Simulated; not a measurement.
# Zn16Ni16, a composed functional: a self-consistent calculation at fixed positions

Program: an electronic-structure code (development build), plane waves with its own PAW datasets. The cell is strained, with displaced atoms. It was generated, and needn't be a real material.

## Input

Lengths are in Å, energies in eV and positions fractional. Keys for the starting density, mixing and convergence are left out.

```yaml
crystal:
  lattice:
    - [7.618952, 0.076782, -0.017887]
    - [0.076782, 7.550346, 0.083066]
    - [-0.01476, 0.068543, 6.242673]
  atoms:
    - { symbol: Zn, position: [0.000501, 0.251358, 0.252323] }
    - { symbol: Zn, position: [0.008357, 0.242665, 0.764005] }
    - { symbol: Zn, position: [0.001483, 0.733819, 0.760744] }
    - { symbol: Zn, position: [0.986907, 0.757021, 0.251636] }
    - { symbol: Zn, position: [0.494178, 0.245407, 0.271039] }
    - { symbol: Zn, position: [0.50286, 0.250782, 0.73006] }
    - { symbol: Zn, position: [0.526939, 0.761908, 0.746986] }
    - { symbol: Zn, position: [0.501819, 0.757798, 0.231199] }
    - { symbol: Zn, position: [0.245152, 0.004732, 0.211742] }
    - { symbol: Zn, position: [0.254818, 0.007339, 0.752453] }
    - { symbol: Zn, position: [0.233792, 0.513265, 0.742737] }
    - { symbol: Zn, position: [0.255802, 0.485663, 0.252337] }
    - { symbol: Zn, position: [0.772118, 0.995788, 0.254094] }
    - { symbol: Zn, position: [0.739601, 0.993835, 0.747333] }
    - { symbol: Zn, position: [0.739956, 0.491867, 0.761875] }
    - { symbol: Zn, position: [0.772071, 0.488662, 0.253839] }
    - { symbol: Ni, position: [0.259519, 0.242771, 0.48176] }
    - { symbol: Ni, position: [0.257898, 0.230511, 0.969858] }
    - { symbol: Ni, position: [0.241151, 0.748924, 0.009477] }
    - { symbol: Ni, position: [0.264146, 0.752859, 0.488048] }
    - { symbol: Ni, position: [0.740582, 0.274407, 0.503909] }
    - { symbol: Ni, position: [0.74144, 0.258681, 0.983874] }
    - { symbol: Ni, position: [0.74877, 0.753484, 0.00354] }
    - { symbol: Ni, position: [0.757222, 0.754998, 0.508101] }
    - { symbol: Ni, position: [0.98806, 0.992621, 0.996117] }
    - { symbol: Ni, position: [0.010129, 0.991067, 0.525202] }
    - { symbol: Ni, position: [0.009573, 0.491198, 0.517945] }
    - { symbol: Ni, position: [0.978735, 0.496664, 0.998294] }
    - { symbol: Ni, position: [0.474601, 0.004215, 0.975434] }
    - { symbol: Ni, position: [0.477303, 0.982644, 0.487267] }
    - { symbol: Ni, position: [0.499348, 0.475483, 0.498487] }
    - { symbol: Ni, position: [0.501473, 0.5206, 0.980451] }
kpoints:
  mp_grid: { grid: [3, 3, 3], shift: [0.0, 0.0, 0.0] }
magnetization:
  spin_polarized: false
scf:
  occupations: { method: tetrahedron }
  lower_state_search: "off"
hamiltonian:
  pseudopotentials: { kind: paw }
  xc: { exchange: r2scan, correlation: pbesol }
basis:
  ecutwfc: 500
```

## Result

- Free energy: -146889.3937 eV per cell, -4590.2936 eV per atom (its zero depends on the PAW datasets)
- Valence electrons: 480
- k-points at the start of the run: 14
- Spin: not polarised

Electrons near each atom are the smooth valence density's integral over a sphere (radii in Å: Zn 1.40, Ni 1.38). The spheres may overlap, only waves up to 11 Å⁻¹ are summed, and the values aren't ionic charges.

| Atom | Electrons |
|---|---|
| Zn 1 | 11.78 |
| Zn 2 | 11.86 |
| Zn 3 | 11.88 |
| Zn 4 | 11.83 |
| Zn 5 | 11.88 |
| Zn 6 | 12.04 |
| Zn 7 | 11.97 |
| Zn 8 | 11.80 |
| Zn 9 | 11.98 |
| Zn 10 | 12.11 |
| Zn 11 | 11.86 |
| Zn 12 | 11.73 |
| Zn 13 | 11.74 |
| Zn 14 | 11.84 |
| Zn 15 | 12.06 |
| Zn 16 | 11.91 |
| Ni 17 | 18.14 |
| Ni 18 | 18.13 |
| Ni 19 | 17.97 |
| Ni 20 | 17.89 |
| Ni 21 | 18.07 |
| Ni 22 | 17.99 |
| Ni 23 | 18.10 |
| Ni 24 | 17.97 |
| Ni 25 | 18.06 |
| Ni 26 | 17.91 |
| Ni 27 | 18.02 |
| Ni 28 | 18.07 |
| Ni 29 | 18.14 |
| Ni 30 | 18.05 |
| Ni 31 | 18.06 |
| Ni 32 | 17.92 |

Long-wave Fourier components of the smooth valence density, as its integral over the cell times exp(-iG·r), in electrons:

| h k l | d, Å | Re | Im |
|---|---|---|---|
| 1 0 0 | 7.618 | -1.10 | -1.74 |
| 0 1 0 | 7.548 | 2.18 | 0.15 |
| 0 0 1 | 6.242 | 1.69 | 10.1 |
| 1 1 0 | 5.417 | -5.93 | -8.06 |
| 1 -1 0 | 5.308 | 1.52 | -14.8 |
| 0 1 1 | 4.863 | 7.40 | 6.13 |
| 1 0 -1 | 4.840 | 8.74 | 4.90 |
| 1 0 1 | 4.816 | 1.41 | 1.92 |
| 0 1 -1 | 4.759 | 1.78 | 6.56 |
| 1 1 1 | 4.116 | 0.56 | -11.5 |
| 1 -1 -1 | 4.082 | -1.21 | -0.14 |
| 1 1 -1 | 4.066 | -0.23 | -6.69 |
| 1 -1 1 | 4.006 | 1.54 | -0.44 |
| 2 0 0 | 3.809 | -1.16 | 12.2 |

This state isn't known to be the ground state.
